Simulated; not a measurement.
# BPd3Nd, PBE: a self-consistent calculation at fixed positions

Program: an electronic-structure code (development build), plane waves with its own PAW datasets. The cell is strained, with displaced atoms. It was generated, and needn't be a real material.

## Input

Lengths are in Å, energies in eV and positions fractional. Keys for the starting density, mixing and convergence are left out.

```yaml
crystal:
  lattice:
    - [4.162688, -0.047912, 0.005897]
    - [-0.047912, 4.137855, 0.014871]
    - [0.005897, 0.014871, 4.206551]
  atoms:
    - { symbol: B, position: [0.499766, 0.501214, 0.495068], spin: 0.0 }
    - { symbol: Pd, position: [0.006232, 0.501167, 0.484388], spin: 1.0 }
    - { symbol: Pd, position: [0.49034, 0.003134, 0.482659], spin: -1.0 }
    - { symbol: Pd, position: [0.480198, 0.501624, 0.968575], spin: 1.0 }
    - { symbol: Nd, position: [0.012014, 0.995313, 0.011053], spin: -3.0 }
kpoints:
  mp_grid: { grid: [4, 4, 4], shift: [0.0, 0.0, 0.5] }
magnetization:
  spin_polarized: true
scf:
  occupations: { method: cold, width: 0.0104 }
hamiltonian:
  pseudopotentials: { kind: paw }
  xc: pbe
basis:
  ecutwfc: 420
```

## Result

- Free energy: -28407.0567 eV per cell, -5681.4113 eV per atom (its zero depends on the PAW datasets)
- Energy extrapolated to zero smearing: -28407.0568 eV per cell
- Valence electrons: 71
- k-points at the start of the run: 32
- Spin: collinear
- Total spin moment of the cell: about -3.4 μB

Electrons near each atom are the smooth valence density's integral over a sphere (radii in Å: B 1.15, Pd 1.40, Nd 1.40). The spheres may overlap, only waves up to 11 Å⁻¹ are summed, and the values aren't ionic charges. The spin moments are the program's own, from other spheres that don't overlap.

| Atom | Electrons | Spin moment, μB |
|---|---|---|
| B 1 | 3.43 | -0.02 |
| Pd 2 | 17.69 | -0.01 |
| Pd 3 | 17.70 | -0.01 |
| Pd 4 | 17.69 | 0.01 |
| Nd 5 | 11.74 | -3.15 |

Long-wave Fourier components of the smooth valence density, as its integral over the cell times exp(-iG·r), in electrons:

| h k l | d, Å | Re | Im |
|---|---|---|---|
| 0 0 1 | 4.207 | -7.22 | -0.85 |
| 1 0 0 | 4.162 | -6.97 | -3.89 |
| 0 1 0 | 4.137 | -7.07 | 0.25 |
| 1 -1 0 | 2.969 | -3.82 | 0.32 |
| 1 0 1 | 2.963 | -3.35 | -3.31 |
| 0 1 1 | 2.960 | -3.54 | -2.38 |
| 1 0 -1 | 2.954 | -3.61 | 1.79 |
| 0 1 -1 | 2.939 | -3.50 | 3.24 |
| 1 1 0 | 2.901 | -3.82 | 1.05 |
| 1 -1 -1 | 2.429 | 32.3 | -2.28 |
| 1 -1 1 | 2.422 | 31.5 | 4.66 |
| 1 1 1 | 2.396 | 31.3 | 4.21 |
| 1 1 -1 | 2.380 | 31.5 | -2.63 |
| 0 0 2 | 2.103 | 27.0 | 5.86 |

This state isn't known to be the ground state. An open f shell has many self-consistent states, and a run often ends in a higher one.
